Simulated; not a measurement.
# TmSn3, r2SCAN: a self-consistent calculation at fixed positions

Program: an electronic-structure code (development build), plane waves with its own PAW datasets. The cell is a known structure type with other elements put in, at an estimated volume. It was generated, and needn't be a real material.

## Input

Lengths are in Å, energies in eV and positions fractional. Keys for the starting density, mixing and convergence are left out.

```yaml
crystal:
  lattice:
    - [4.585825, 0.0, 0.0]
    - [0.0, 4.585825, 0.0]
    - [0.0, 0.0, 4.585825]
  atoms:
    - { symbol: Tm, position: [0.0, 0.0, 0.0] }
    - { symbol: Sn, position: [0.0, 0.5, 0.5] }
    - { symbol: Sn, position: [0.5, 0.0, 0.5] }
    - { symbol: Sn, position: [0.5, 0.5, 0.0] }
kpoints:
  mp_grid: { grid: [4, 4, 4], shift: [0.0, 0.0, 0.0] }
magnetization:
  spin_polarized: false
scf:
  occupations: { method: gaussian, width: 0.0238 }
  lower_state_search: standard
hamiltonian:
  pseudopotentials: { kind: paw }
  xc: r2scan
basis:
  ecutwfc: 500
```

## Result

- Free energy: -31039.4901 eV per cell, -7759.8725 eV per atom (its zero depends on the PAW datasets)
- Energy extrapolated to zero smearing: -31039.4872 eV per cell
- Valence electrons: 65
- k-points at the start of the run: 10
- Spin: not polarised

Electrons near each atom are the smooth valence density's integral over a sphere (radii in Å: Tm 1.40, Sn 1.40). The spheres may overlap, only waves up to 11 Å⁻¹ are summed, and the values aren't ionic charges.

| Atom | Electrons |
|---|---|
| Tm 1 | 20.90 |
| Sn 2 | 12.29 |
| Sn 3 | 12.29 |
| Sn 4 | 12.29 |

Long-wave Fourier components of the smooth valence density, as its integral over the cell times exp(-iG·r), in electrons:

| h k l | d, Å | Re | Im |
|---|---|---|---|
| 0 0 1 | 4.586 | 8.29 | 0.00 |
| 0 1 0 | 4.586 | 8.29 | 0.00 |
| 1 0 0 | 4.586 | 8.29 | 0.00 |
| 0 1 1 | 3.243 | 7.72 | 0.00 |
| 0 1 -1 | 3.243 | 7.72 | 0.00 |
| 1 0 1 | 3.243 | 7.72 | 0.00 |
| 1 0 -1 | 3.243 | 7.72 | 0.00 |
| 1 1 0 | 3.243 | 7.72 | 0.00 |
| 1 -1 0 | 3.243 | 7.72 | 0.00 |
| 1 1 1 | 2.648 | 36.3 | 0.00 |
| 1 1 -1 | 2.648 | 36.3 | 0.00 |
| 1 -1 1 | 2.648 | 36.3 | 0.00 |
| 1 -1 -1 | 2.648 | 36.3 | 0.00 |
| 0 0 2 | 2.293 | 31.7 | 0.00 |

This state isn't known to be the ground state.
